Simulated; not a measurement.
# LuCd, HSE06 with spin-orbit coupling: a self-consistent calculation at fixed positions

Program: an electronic-structure code (development build), plane waves with its own PAW datasets. The cell is a known structure type with other elements put in, at an estimated volume. It was generated, and needn't be a real material.

## Input

Lengths are in Å, energies in eV and positions fractional. Keys for the starting density, mixing and convergence are left out.

```yaml
crystal:
  lattice:
    - [3.716933, 0.0, 0.0]
    - [0.0, 3.716933, 0.0]
    - [0.0, 0.0, 3.716933]
  atoms:
    - { symbol: Lu, position: [0.0, 0.0, 0.0] }
    - { symbol: Cd, position: [0.5, 0.5, 0.5] }
kpoints:
  mp_grid: { grid: [3, 3, 3], shift: [0, 0, 0] }
magnetization:
  noncollinear: true
  spin_orbit: true
scf:
  occupations: { method: fermi_dirac }
hamiltonian:
  pseudopotentials: { kind: paw_fr }
  xc: hse06
basis:
  ecutwfc: 420
```

## Result

The hybrid ran on the mesh above. Its free energy and density were then corrected to a 5×5×5 mesh, by adding the change that a PBE run showed between the two meshes.

- Free energy: -22991.4061 eV per cell, -11495.7031 eV per atom (its zero depends on the PAW datasets)
- Valence electrons: 45
- k-points at the start of the run: 4
- Spin: spinor wavefunctions, with every site's spin moment under 0.01 μB

Electrons near each atom are the smooth valence density's integral over a sphere (radii in Å: Lu 1.40, Cd 1.40). The spheres may overlap, only waves up to 11 Å⁻¹ are summed, and the values aren't ionic charges.

| Atom | Electrons |
|---|---|
| Lu 1 | 22.73 |
| Cd 2 | 18.84 |

Long-wave Fourier components of the smooth valence density, as its integral over the cell times exp(-iG·r), in electrons:

| h k l | d, Å | Re | Im |
|---|---|---|---|
| 0 0 1 | 3.717 | 3.78 | 0.00 |
| 0 1 0 | 3.717 | 3.78 | 0.00 |
| 1 0 0 | 3.717 | 3.78 | 0.00 |
| 0 1 1 | 2.628 | 27.9 | 0.00 |
| 0 1 -1 | 2.628 | 27.9 | 0.00 |
| 1 0 1 | 2.628 | 27.9 | 0.00 |
| 1 0 -1 | 2.628 | 27.9 | 0.00 |
| 1 1 0 | 2.628 | 27.9 | 0.00 |
| 1 -1 0 | 2.628 | 27.9 | 0.00 |
| 1 1 1 | 2.146 | 3.56 | 0.00 |
| 1 1 -1 | 2.146 | 3.56 | 0.00 |
| 1 -1 1 | 2.146 | 3.56 | 0.00 |
| 1 -1 -1 | 2.146 | 3.56 | 0.00 |
| 0 0 2 | 1.859 | 20.0 | 0.00 |

A later search on this cell and these settings reached a state 4.2 meV per atom lower, so the state above isn't the ground state.
